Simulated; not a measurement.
# Hg4Se4, r2SCAN: a self-consistent calculation at fixed positions

Program: an electronic-structure code (development build), plane waves with its own PAW datasets. The cell is a crystal's, with a point defect. It was generated, and needn't be a real material.

## Input

Lengths are in Å, energies in eV and positions fractional. Keys for the starting density, mixing and convergence are left out.

```yaml
crystal:
  lattice:
    - [-3.056525, -0.011942, 2.982986]
    - [3.059207, -6.028283, 3.009551]
    - [3.110495, 6.055688, 3.013072]
  atoms:
    - { symbol: Hg, position: [0.02449, 0.997121, 0.003475] }
    - { symbol: Hg, position: [0.974671, 0.491944, 0.499421] }
    - { symbol: Hg, position: [0.495558, 0.022777, 0.485348] }
    - { symbol: Se, position: [0.500512, 0.502776, 0.003836] }
    - { symbol: Se, position: [0.006994, 0.135988, 0.389271] }
    - { symbol: Se, position: [0.973452, 0.620047, 0.863294] }
    - { symbol: Se, position: [0.539071, 0.128808, 0.877468] }
    - { symbol: Hg, position: [0.511344, 0.634446, 0.362996] }
kpoints:
  mp_grid: { grid: [4, 3, 3], shift: [0.0, 0.0, 0.5] }
magnetization:
  spin_polarized: false
scf:
  occupations: { method: gaussian, width: 0.01 }
  lower_state_search: "off"
hamiltonian:
  pseudopotentials: { kind: paw }
  xc: r2scan
total_charge: -1
basis:
  ecutwfc: 500
```

## Result

- Free energy: -77212.2935 eV per cell, -9651.5367 eV per atom (its zero depends on the PAW datasets)
- Energy extrapolated to zero smearing: -77212.2934 eV per cell
- Valence electrons: 145
- k-points at the start of the run: 19
- Spin: not polarised

Electrons near each atom are the smooth valence density's integral over a sphere (radii in Å: Hg 1.40, Se 1.40). The spheres may overlap, only waves up to 11 Å⁻¹ are summed, and the values aren't ionic charges.

| Atom | Electrons |
|---|---|
| Hg 1 | 18.66 |
| Hg 2 | 18.81 |
| Hg 3 | 18.80 |
| Se 4 | 15.02 |
| Se 5 | 15.30 |
| Se 6 | 15.05 |
| Se 7 | 15.07 |
| Hg 8 | 18.79 |

Long-wave Fourier components of the smooth valence density, as its integral over the cell times exp(-iG·r), in electrons:

| h k l | d, Å | Re | Im |
|---|---|---|---|
| 0 0 1 | 7.038 | -6.33 | -4.29 |
| 0 1 0 | 6.996 | 0.29 | -0.95 |
| 0 1 -1 | 6.042 | 1.54 | 2.30 |
| 0 1 1 | 4.310 | 5.48 | 2.50 |
| 1 0 0 | 4.270 | -0.16 | 5.56 |
| 1 0 -1 | 3.688 | 4.82 | -6.05 |
| 1 -1 0 | 3.671 | -1.15 | -3.54 |
| 0 1 -2 | 3.658 | 6.90 | -7.42 |
| 0 2 -1 | 3.640 | 2.17 | 3.97 |
| 1 1 0 | 3.618 | -1.79 | -7.15 |
| 1 0 1 | 3.614 | -1.68 | 4.24 |
| 0 0 2 | 3.519 | 52.4 | 50.9 |
| 0 2 0 | 3.498 | 50.0 | -51.8 |
| 1 1 -1 | 3.496 | 57.8 | 47.4 |

This state isn't known to be the ground state.
